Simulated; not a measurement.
# Cl2N2Hf2Ca2Al4Ge4, PBE: a self-consistent calculation at fixed positions

Program: an electronic-structure code (development build), plane waves with its own PAW datasets. The cell is a stack of two films. It was generated, and needn't be a real material.

## Input

Lengths are in Å, energies in eV and positions fractional. Keys for the starting density, mixing and convergence are left out.

```yaml
crystal:
  lattice:
    - [3.815209, 0.011141, -0.018289]
    - [0.022721, 7.706498, 0.065711]
    - [-0.056838, 0.100135, 12.192217]
  atoms:
    - { symbol: Cl, position: [0.358746, 0.283868, 0.246781] }
    - { symbol: Cl, position: [0.867452, 0.58588, 0.060275] }
    - { symbol: "N", position: [0.396473, 0.856107, 0.245647] }
    - { symbol: "N", position: [0.849615, 0.952376, 0.084055] }
    - { symbol: Hf, position: [0.878593, 0.007807, 0.251311] }
    - { symbol: Hf, position: [0.345962, 0.848268, 0.087622] }
    - { symbol: Ca, position: [0.716928, 0.313785, 0.485569] }
    - { symbol: Ca, position: [0.257829, 0.337895, 0.792116] }
    - { symbol: Al, position: [0.181965, 0.966428, 0.61082] }
    - { symbol: Al, position: [0.772751, 0.994339, 0.907572] }
    - { symbol: Al, position: [0.18319, 0.731006, 0.400829] }
    - { symbol: Al, position: [0.711283, 0.684811, 0.714477] }
    - { symbol: Ge, position: [0.270487, 0.605195, 0.594579] }
    - { symbol: Ge, position: [0.719958, 0.606658, 0.91004] }
    - { symbol: Ge, position: [0.266046, 0.021057, 0.394049] }
    - { symbol: Ge, position: [0.776193, 0.072934, 0.713084] }
kpoints:
  mp_grid: { grid: [5, 3, 2], shift: [0.5, 0.5, 0.0] }
magnetization:
  spin_polarized: false
scf:
  occupations: { method: fermi_dirac }
  lower_state_search: "off"
hamiltonian:
  pseudopotentials: { kind: paw }
  xc: pbe
basis:
  ecutwfc: 420
```

## Result

- Free energy: -57334.7331 eV per cell, -3583.4208 eV per atom (its zero depends on the PAW datasets)
- Energy extrapolated to zero smearing: -57334.6355 eV per cell
- Valence electrons: 164
- k-points at the start of the run: 16
- Spin: not polarised

Electrons near each atom are the smooth valence density's integral over a sphere (radii in Å: Cl 1.28, N 1.02, Hf 1.40, Ca 1.40, Al 1.40, Ge 1.40). The spheres may overlap, only waves up to 11 Å⁻¹ are summed, and the values aren't ionic charges.

| Atom | Electrons |
|---|---|
| Cl 1 | 6.21 |
| Cl 2 | 6.54 |
| N 3 | 5.03 |
| N 4 | 5.04 |
| Hf 5 | 24.35 |
| Hf 6 | 24.52 |
| Ca 7 | 8.36 |
| Ca 8 | 8.46 |
| Al 9 | 2.20 |
| Al 10 | 1.92 |
| Al 11 | 2.10 |
| Al 12 | 2.10 |
| Ge 13 | 13.10 |
| Ge 14 | 13.51 |
| Ge 15 | 13.51 |
| Ge 16 | 13.27 |

Long-wave Fourier components of the smooth valence density, as its integral over the cell times exp(-iG·r), in electrons:

| h k l | d, Å | Re | Im |
|---|---|---|---|
| 0 0 1 | 12.191 | 8.70 | -22.5 |
| 0 1 0 | 7.706 | 38.3 | 18.6 |
| 0 1 1 | 6.563 | 9.98 | -15.8 |
| 0 1 -1 | 6.465 | -9.01 | 68.8 |
| 0 0 2 | 6.095 | -14.0 | -15.9 |
| 0 1 2 | 4.820 | -9.16 | 14.8 |
| 0 1 -2 | 4.742 | -52.5 | 28.5 |
| 0 0 3 | 4.064 | 2.76 | -2.87 |
| 0 2 0 | 3.853 | 29.0 | -1.66 |
| 1 0 0 | 3.815 | -1.34 | -2.33 |
| 0 2 1 | 3.692 | 20.3 | 3.26 |
| 0 2 -1 | 3.656 | -32.5 | 27.6 |
| 1 0 -1 | 3.651 | 4.62 | 13.9 |
| 1 0 1 | 3.631 | -13.4 | 4.96 |

This state isn't known to be the ground state.
